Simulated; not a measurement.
# CuB2Fe2, PBE +U with spin-orbit coupling: a self-consistent calculation at fixed positions

Program: an electronic-structure code (development build), plane waves with its own PAW datasets. The cell is a known structure type with other elements put in, at an estimated volume. It was generated, and needn't be a real material.

## Input

Lengths are in Å, energies in eV and positions fractional. Keys for the starting density, mixing and convergence are left out.

```yaml
crystal:
  lattice:
    - [2.88648, 0.0, 0.0]
    - [1.44324, -5.453996, 0.0]
    - [0.0, 0.0, -2.83908]
  atoms:
    - { symbol: Cu, position: [0.0, 0.0, 0.0], spin: 1, spin_axis: [0.0, 0.0, -1.0] }
    - { symbol: B, position: [0.22, 0.56, 0.0] }
    - { symbol: B, position: [0.78, 0.44, 0.0] }
    - { symbol: Fe, position: [0.352, 0.296, 0.5], spin: 4, spin_axis: [0.0, 0.0, -1.0] }
    - { symbol: Fe, position: [0.648, 0.704, 0.5], spin: 4, spin_axis: [0.0, 0.0, -1.0] }
kpoints:
  mp_grid: { grid: [6, 4, 6], shift: [0.5, 0.0, 0.5] }
magnetization:
  noncollinear: true
  spin_orbit: true
scf:
  occupations: { method: fermi_dirac }
hamiltonian:
  pseudopotentials: { kind: paw_fr }
  xc: pbe
  hubbard:
    projectors: all-electron-ortho-atomic
    sites:
      - { species: Cu, l: d, u_eff: 6.19 }
      - { species: Fe, l: d, u_eff: 6.56 }
basis:
  ecutwfc: 420
```

## Result

- Free energy: -15889.7189 eV per cell, -3177.9438 eV per atom (its zero depends on the PAW datasets)
- Energy extrapolated to zero smearing: -15889.6975 eV per cell
- Valence electrons: 57
- k-points at the start of the run: 144 (the crystal's symmetry wasn't imposed)
- Spin: spinor wavefunctions
- Total spin moment of the cell: about (0.0, 0.0, 0.0) μB

Electrons near each atom are the smooth valence density's integral over a sphere (radii in Å: Cu 1.40, B 1.15, Fe 1.40). The spheres may overlap, only waves up to 11 Å⁻¹ are summed, and the values aren't ionic charges. The spin moments are the program's own, under a smooth weight round each atom that overlaps its neighbours', so an atom can show some of a neighbour's spin and they needn't add up to the total.

| Atom | Electrons | Spin moment (x, y, z), μB |
|---|---|---|
| Cu 1 | 18.77 | 0.00, 0.00, 0.00 |
| B 2 | 3.84 | -0.06, 0.01, 0.00 |
| B 3 | 3.84 | 0.06, -0.01, 0.00 |
| Fe 4 | 16.39 | -2.44, 0.29, 0.00 |
| Fe 5 | 16.39 | 2.44, -0.29, 0.00 |

Eigenvalues of the Hubbard occupation matrices (spin and orbital together):

- Cu 1 3d: 0.97 0.97 0.98 0.98 0.98 0.98 0.99 0.99 0.99 0.99
- Fe 4 3d: 0.08 0.08 0.15 0.79 0.90 0.90 0.92 0.95 0.96 0.97
- Fe 5 3d: 0.08 0.08 0.15 0.79 0.90 0.90 0.92 0.95 0.96 0.97

Long-wave Fourier components of the smooth valence density, as its integral over the cell times exp(-iG·r), in electrons:

| h k l | d, Å | Re | Im |
|---|---|---|---|
| 0 1 0 | 5.454 | 4.83 | 0.00 |
| 0 0 1 | 2.839 | -5.25 | 0.00 |
| 1 0 0 | 2.790 | 1.48 | 0.00 |
| 1 1 0 | 2.790 | 1.49 | 0.00 |
| 0 2 0 | 2.727 | -2.24 | 0.00 |
| 0 1 1 | 2.518 | 17.2 | 0.00 |
| 0 1 -1 | 2.518 | 17.2 | 0.00 |
| 1 2 0 | 2.261 | 29.3 | 0.00 |
| 1 -1 0 | 2.261 | 29.3 | 0.00 |
| 1 0 1 | 1.990 | 21.5 | 0.00 |
| 1 0 -1 | 1.990 | 21.5 | 0.00 |
| 1 1 1 | 1.990 | 21.5 | 0.00 |
| 1 1 -1 | 1.990 | 21.5 | 0.00 |
| 0 2 1 | 1.967 | 26.0 | 0.00 |

This state isn't known to be the ground state.
